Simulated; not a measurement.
# Lu3Pt3Mg3, LDA: a self-consistent calculation at fixed positions

Program: an electronic-structure code (development build), plane waves with its own PAW datasets. The cell is a known structure type with other elements put in, then strained and with its atoms displaced. It was generated, and needn't be a real material.

## Input

Lengths are in Å, energies in eV and positions fractional. Keys for the starting density, mixing and convergence are left out.

```yaml
crystal:
  lattice:
    - [3.553774, 6.008395, -0.013651]
    - [-3.600127, 6.035157, -0.022022]
    - [0.004612, -0.011346, 4.003149]
  atoms:
    - { symbol: Lu, position: [0.416774, 0.586494, 0.987582] }
    - { symbol: Lu, position: [0.594596, 0.998071, 0.005672] }
    - { symbol: Lu, position: [0.983251, 0.41823, 0.990979] }
    - { symbol: Pt, position: [0.001646, 0.990957, 0.971307] }
    - { symbol: Mg, position: [0.762132, 0.253158, 0.49649] }
    - { symbol: Mg, position: [0.235215, 0.999451, 0.48829] }
    - { symbol: Mg, position: [0.994685, 0.76366, 0.495414] }
    - { symbol: Pt, position: [0.33975, 0.344785, 0.459713] }
    - { symbol: Pt, position: [0.658607, 0.67154, 0.512719] }
kpoints:
  mp_grid: { grid: [3, 3, 5], shift: [0.5, 0.5, 0.5] }
magnetization:
  spin_polarized: false
scf:
  occupations: { method: gaussian, width: 0.1413 }
  lower_state_search: "off"
hamiltonian:
  pseudopotentials: { kind: paw }
  xc: lda
basis:
  ecutwfc: 420
```

## Result

- Free energy: -85927.0041 eV per cell, -9547.4449 eV per atom (its zero depends on the PAW datasets)
- Energy extrapolated to zero smearing: -85926.9766 eV per cell
- Valence electrons: 159
- k-points at the start of the run: 23
- Spin: not polarised

Electrons near each atom are the smooth valence density's integral over a sphere (radii in Å: Lu 1.40, Pt 1.40, Mg 1.40). The spheres may overlap, only waves up to 11 Å⁻¹ are summed, and the values aren't ionic charges.

| Atom | Electrons |
|---|---|
| Lu 1 | 23.02 |
| Lu 2 | 22.97 |
| Lu 3 | 22.94 |
| Pt 4 | 17.24 |
| Mg 5 | 9.34 |
| Mg 6 | 9.31 |
| Mg 7 | 9.37 |
| Pt 8 | 17.09 |
| Pt 9 | 17.16 |

Long-wave Fourier components of the smooth valence density, as its integral over the cell times exp(-iG·r), in electrons:

| h k l | d, Å | Re | Im |
|---|---|---|---|
| 0 1 0 | 6.171 | -7.28 | 2.61 |
| 1 0 0 | 6.130 | -6.42 | 3.78 |
| 1 1 0 | 6.022 | -2.38 | -0.57 |
| 0 0 1 | 4.003 | 22.0 | 1.10 |
| 1 -1 0 | 3.577 | 7.92 | 20.4 |
| 1 2 0 | 3.512 | 5.68 | 21.7 |
| 2 1 0 | 3.490 | 7.75 | -25.4 |
| 0 1 -1 | 3.366 | 6.49 | 0.36 |
| 1 0 -1 | 3.353 | 5.76 | -0.91 |
| 0 1 1 | 3.351 | -0.87 | 0.52 |
| 1 0 1 | 3.350 | 0.22 | 5.73 |
| 1 1 -1 | 3.343 | -2.41 | -3.66 |
| 1 1 1 | 3.325 | 5.84 | 3.92 |
| 0 2 0 | 3.086 | 28.3 | 3.82 |

This state isn't known to be the ground state.
